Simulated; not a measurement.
# LiCd, PBE: a self-consistent calculation at fixed positions

Program: an electronic-structure code (development build), plane waves with its own PAW datasets. The cell is a known structure type with other elements put in, at an estimated volume. It was generated, and needn't be a real material.

## Input

Lengths are in Å, energies in eV and positions fractional. Keys for the starting density, mixing and convergence are left out.

```yaml
crystal:
  lattice:
    - [3.244126, 0.0, 0.0]
    - [0.0, 3.244126, 0.0]
    - [0.0, 0.0, 3.244126]
  atoms:
    - { symbol: Li, position: [0.0, 0.0, 0.0] }
    - { symbol: Cd, position: [0.5, 0.5, 0.5] }
kpoints:
  mp_grid: { grid: [6, 6, 6], shift: [0.5, 0.5, 0.5] }
magnetization:
  spin_polarized: false
scf:
  occupations: { method: fermi_dirac, width: 0.02 }
  lower_state_search: "off"
hamiltonian:
  pseudopotentials: { kind: paw }
  xc: pbe
basis:
  ecutwfc: 420
```

## Result

- Free energy: -8459.6809 eV per cell, -4229.8405 eV per atom (its zero depends on the PAW datasets)
- Energy extrapolated to zero smearing: -8459.6799 eV per cell
- Valence electrons: 23
- k-points at the start of the run: 10
- Spin: not polarised

Electrons near each atom are the smooth valence density's integral over a sphere (radii in Å: Li 1.40, Cd 1.40). The spheres may overlap, only waves up to 11 Å⁻¹ are summed, and the values aren't ionic charges.

| Atom | Electrons |
|---|---|
| Li 1 | 2.84 |
| Cd 2 | 18.77 |

Long-wave Fourier components of the smooth valence density, as the integral over the cell of the density times exp(-iG·r), in electrons:

| h k l | d, Å | Re | Im |
|---|---|---|---|
| 0 0 1 | 3.244 | -12.2 | 0.00 |
| 0 1 0 | 3.244 | -12.2 | 0.00 |
| 1 0 0 | 3.244 | -12.2 | 0.00 |
| 0 1 1 | 2.294 | 12.3 | 0.00 |
| 0 1 -1 | 2.294 | 12.3 | 0.00 |
| 1 0 1 | 2.294 | 12.3 | 0.00 |
| 1 0 -1 | 2.294 | 12.3 | 0.00 |
| 1 1 0 | 2.294 | 12.3 | 0.00 |
| 1 -1 0 | 2.294 | 12.3 | 0.00 |
| 1 1 1 | 1.873 | -7.03 | 0.00 |
| 1 1 -1 | 1.873 | -7.03 | 0.00 |
| 1 -1 1 | 1.873 | -7.03 | 0.00 |
| 1 -1 -1 | 1.873 | -7.03 | 0.00 |
| 0 0 2 | 1.622 | 8.11 | 0.00 |

This state isn't known to be the ground state.
